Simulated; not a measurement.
# CsTa3O10Ca2, r2SCAN: a self-consistent calculation at fixed positions

Program: an electronic-structure code (development build), plane waves with its own PAW datasets. The cell is strained, with displaced atoms. It was generated, and needn't be a real material.

## Input

Lengths are in Å, energies in eV and positions fractional. Keys for the starting density, mixing and convergence are left out.

```yaml
crystal:
  lattice:
    - [3.85350152, -0.09842308, 0.08856458]
    - [-0.09842308, 3.97239329, 0.01486111]
    - [0.34945199, 0.05863795, 14.73945444]
  atoms:
    - { symbol: Cs, position: [0.48775683, 0.50721955, 0.49989687] }
    - { symbol: Ta, position: [0.98920081, 0.98710631, 0.00047373] }
    - { symbol: Ta, position: [0.98922947, 0.0354181, 0.28089145] }
    - { symbol: Ta, position: [0.99994686, 0.02601726, 0.72237428] }
    - { symbol: O, position: [0.0028529, 0.52485667, 0.24443052] }
    - { symbol: O, position: [0.50200735, 0.99503304, 0.24942325] }
    - { symbol: O, position: [0.99428077, 0.51401083, 0.74277081] }
    - { symbol: O, position: [0.4900516, 0.01755196, 0.7494203] }
    - { symbol: O, position: [0.99305378, 0.99091274, 0.12542871] }
    - { symbol: O, position: [0.01377302, 0.99277604, 0.87033565] }
    - { symbol: O, position: [0.99337029, 0.00620097, 0.39168063] }
    - { symbol: O, position: [0.00194696, 0.00489408, 0.61616856] }
    - { symbol: Ca, position: [0.47039719, 0.50391219, 0.14281024] }
    - { symbol: Ca, position: [0.47958224, 0.5223332, 0.86265623] }
    - { symbol: O, position: [0.99965074, 0.49289124, 0.99999716] }
    - { symbol: O, position: [0.50114704, 0.00218921, 0.0005687] }
kpoints:
  mp_grid: { grid: [5, 5, 2], shift: [0.0, 0.5, 0.5] }
magnetization:
  spin_polarized: false
scf:
  occupations: { method: fermi_dirac, width: 0.1314 }
  lower_state_search: "off"
hamiltonian:
  pseudopotentials: { kind: paw }
  xc: r2scan
basis:
  ecutwfc: 500
```

## Result

- Free energy: -44869.4799 eV per cell, -2804.3425 eV per atom (its zero depends on the PAW datasets)
- Energy extrapolated to zero smearing: -44869.4799 eV per cell
- Valence electrons: 128
- k-points at the start of the run: 25
- Spin: not polarised

Electrons near each atom are the smooth valence density's integral over a sphere (radii in Å: Cs 1.40, Ta 1.40, O 0.95, Ca 1.40). The spheres may overlap, only waves up to 11 Å⁻¹ are summed, and the values aren't ionic charges.

| Atom | Electrons |
|---|---|
| Cs 1 | 6.69 |
| Ta 2 | 12.48 |
| Ta 3 | 12.50 |
| Ta 4 | 13.04 |
| O 5 | 5.81 |
| O 6 | 5.84 |
| O 7 | 5.82 |
| O 8 | 5.87 |
| O 9 | 5.86 |
| O 10 | 5.83 |
| O 11 | 5.96 |
| O 12 | 6.10 |
| Ca 13 | 8.42 |
| Ca 14 | 8.35 |
| O 15 | 5.85 |
| O 16 | 5.91 |

Long-wave Fourier components of the smooth valence density, as its integral over the cell times exp(-iG·r), in electrons:

| h k l | d, Å | Re | Im |
|---|---|---|---|
| 0 0 1 | 14.727 | 22.8 | 0.17 |
| 0 0 2 | 7.364 | -16.0 | -0.73 |
| 0 0 3 | 4.909 | 9.10 | -0.58 |
| 0 1 0 | 3.969 | 27.4 | -0.44 |
| 1 0 0 | 3.847 | 27.4 | -1.53 |
| 0 1 1 | 3.841 | 0.62 | 2.63 |
| 0 1 -1 | 3.823 | 0.47 | 1.55 |
| 1 0 1 | 3.765 | 1.35 | -0.31 |
| 0 0 4 | 3.682 | 22.1 | 2.43 |
| 1 0 -1 | 3.680 | -0.69 | -1.23 |
| 0 1 2 | 3.507 | -6.88 | 2.93 |
| 0 1 -2 | 3.480 | -6.14 | 1.36 |
| 1 0 2 | 3.477 | -6.75 | -0.34 |
| 1 0 -2 | 3.346 | -6.17 | 1.12 |

This state isn't known to be the ground state.
